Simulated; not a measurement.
# Sb2Cd2Br2S4, r2SCANh: a self-consistent calculation at fixed positions

Program: an electronic-structure code (development build), plane waves with its own PAW datasets. The cell is strained, with displaced atoms. It was generated, and needn't be a real material.

## Input

Lengths are in Å, energies in eV and positions fractional. Keys for the starting density, mixing and convergence are left out.

```yaml
crystal:
  lattice:
    - [-0.024295, 3.899607, -0.021858]
    - [6.157031, -1.989784, 0.077106]
    - [0.078961, 0.052552, -9.576916]
  atoms:
    - { symbol: Sb, position: [0.354332, 0.608461, 0.314797] }
    - { symbol: Sb, position: [0.7454, 0.403516, 0.683575] }
    - { symbol: Cd, position: [0.00922, 0.981634, 0.035687] }
    - { symbol: Cd, position: [0.995245, 0.021659, 0.507056] }
    - { symbol: Br, position: [0.351703, 0.75156, 0.92175] }
    - { symbol: Br, position: [0.666695, 0.318938, 0.113807] }
    - { symbol: S, position: [0.377828, 0.695664, 0.537066] }
    - { symbol: S, position: [0.676881, 0.312551, 0.430913] }
    - { symbol: S, position: [0.949444, 0.852507, 0.24458] }
    - { symbol: S, position: [0.050975, 0.170024, 0.754576] }
kpoints:
  mp_grid: { grid: [3, 2, 1], shift: [0, 0, 0] }
magnetization:
  spin_polarized: false
scf:
  occupations: { method: methfessel_paxton, width: 0.013 }
hamiltonian:
  pseudopotentials: { kind: paw }
  xc: r2scanh
basis:
  ecutwfc: 500
```

## Result

The hybrid ran on the mesh above. Its free energy and density were then corrected to a 5×3×2 mesh, by adding the change that an r2SCAN run showed between the two meshes.

- Free energy: -38746.0096 eV per cell, -3874.6010 eV per atom (its zero depends on the PAW datasets)
- Valence electrons: 108
- k-points at the start of the run: 4
- Spin: not polarised

Electrons near each atom are the smooth valence density's integral over a sphere (radii in Å: Sb 1.40, Cd 1.40, Br 1.40, S 1.32). The spheres may overlap, only waves up to 11 Å⁻¹ are summed, and the values aren't ionic charges.

| Atom | Electrons |
|---|---|
| Sb 1 | 13.21 |
| Sb 2 | 13.06 |
| Cd 3 | 18.89 |
| Cd 4 | 18.65 |
| Br 5 | 6.17 |
| Br 6 | 6.12 |
| S 7 | 5.56 |
| S 8 | 5.37 |
| S 9 | 5.65 |
| S 10 | 5.44 |

Long-wave Fourier components of the smooth valence density, as the integral over the cell of the density times exp(-iG·r), in electrons:

| h k l | d, Å | Re | Im |
|---|---|---|---|
| 0 0 1 | 9.577 | -11.1 | -5.72 |
| 0 1 0 | 6.145 | 14.4 | 0.64 |
| 0 1 -1 | 5.178 | -4.03 | 6.85 |
| 0 1 1 | 5.166 | 21.7 | 2.51 |
| 0 0 2 | 4.788 | 17.4 | -8.40 |
| 0 1 -2 | 3.781 | 44.9 | 8.13 |
| 0 1 2 | 3.773 | 22.7 | -4.40 |
| 1 -1 0 | 3.730 | 20.3 | 1.62 |
| 1 0 0 | 3.703 | 22.0 | 2.64 |
| 1 -1 1 | 3.489 | 8.14 | -13.4 |
| 1 0 1 | 3.465 | -6.56 | 0.00 |
| 1 -1 -1 | 3.463 | -6.03 | 0.43 |
| 1 0 -1 | 3.443 | 11.7 | -5.54 |
| 0 0 3 | 3.192 | 9.38 | -7.04 |

This state isn't known to be the ground state.
